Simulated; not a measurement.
# Hg2Ag2V2O8Se, PBE: a self-consistent calculation at fixed positions

Program: an electronic-structure code (development build), plane waves with its own PAW datasets. The cell is a crystal's, with a point defect. It was generated, and needn't be a real material.

## Input

Lengths are in Å, energies in eV and positions fractional. Keys for the starting density, mixing and convergence are left out.

```yaml
crystal:
  lattice:
    - [-0.107134, 5.850373, 0.025667]
    - [5.221768, -3.020736, -0.151671]
    - [0.787083, -0.043578, -7.598766]
  atoms:
    - { symbol: Hg, position: [0.981999, 0.987613, 0.502424] }
    - { symbol: Hg, position: [0.995551, 0.984048, 0.992329] }
    - { symbol: Ag, position: [0.626399, 0.240387, 0.245822] }
    - { symbol: Ag, position: [0.350822, 0.724336, 0.761973] }
    - { symbol: V, position: [0.686946, 0.351304, 0.754842] }
    - { symbol: V, position: [0.317755, 0.661946, 0.247763] }
    - { symbol: O, position: [0.324387, 0.294505, 0.755662] }
    - { symbol: O, position: [0.047759, 0.724296, 0.224376] }
    - { symbol: O, position: [0.914464, 0.721288, 0.728374] }
    - { symbol: O, position: [0.180904, 0.276185, 0.277293] }
    - { symbol: O, position: [0.477773, 0.750724, 0.453094] }
    - { symbol: O, position: [0.728037, 0.240477, 0.556861] }
    - { symbol: O, position: [0.778428, 0.245044, 0.946845] }
    - { symbol: O, position: [0.552657, 0.754253, 0.064] }
    - { symbol: Se, position: [0.433421, 0.364211, 0.003793] }
kpoints:
  mp_grid: { grid: [4, 4, 3], shift: [0.5, 0.0, 0.5] }
magnetization:
  spin_polarized: false
scf:
  occupations: { method: fermi_dirac }
  lower_state_search: "off"
hamiltonian:
  pseudopotentials: { kind: paw }
  xc: pbe
basis:
  ecutwfc: 420
```

## Result

- Free energy: -58633.5893 eV per cell, -3908.9060 eV per atom (its zero depends on the PAW datasets)
- Energy extrapolated to zero smearing: -58633.5163 eV per cell
- Valence electrons: 168
- k-points at the start of the run: 24
- Spin: not polarised

Electrons near each atom are the smooth valence density's integral over a sphere (radii in Å: Hg 1.40, Ag 1.40, V 1.40, O 0.95, Se 1.40). The spheres may overlap, only waves up to 11 Å⁻¹ are summed, and the values aren't ionic charges.

| Atom | Electrons |
|---|---|
| Hg 1 | 18.49 |
| Hg 2 | 18.57 |
| Ag 3 | 17.93 |
| Ag 4 | 17.79 |
| V 5 | 13.62 |
| V 6 | 13.34 |
| O 7 | 5.57 |
| O 8 | 5.57 |
| O 9 | 5.59 |
| O 10 | 5.54 |
| O 11 | 5.54 |
| O 12 | 5.55 |
| O 13 | 5.63 |
| O 14 | 5.63 |
| Se 15 | 15.37 |

Long-wave Fourier components of the smooth valence density, as its integral over the cell times exp(-iG·r), in electrons:

| h k l | d, Å | Re | Im |
|---|---|---|---|
| 0 0 1 | 7.575 | 16.2 | 0.82 |
| 1 -1 0 | 5.159 | 9.98 | -2.44 |
| 0 1 0 | 5.124 | 7.02 | -6.93 |
| 1 0 0 | 5.003 | -9.34 | -1.46 |
| 0 1 1 | 4.525 | -16.2 | -12.0 |
| 1 -1 -1 | 4.413 | 8.26 | -9.47 |
| 1 0 1 | 4.288 | -13.6 | -3.04 |
| 1 -1 1 | 4.128 | 14.2 | -3.22 |
| 1 0 -1 | 4.069 | -8.29 | -6.29 |
| 0 1 -1 | 4.010 | -1.72 | -4.59 |
| 0 0 2 | 3.787 | -10.1 | 0.21 |
| 0 1 2 | 3.254 | 36.2 | -5.99 |
| 1 -1 -2 | 3.163 | 54.5 | 7.99 |
| 1 0 2 | 3.106 | 29.1 | 12.7 |

This state isn't known to be the ground state.
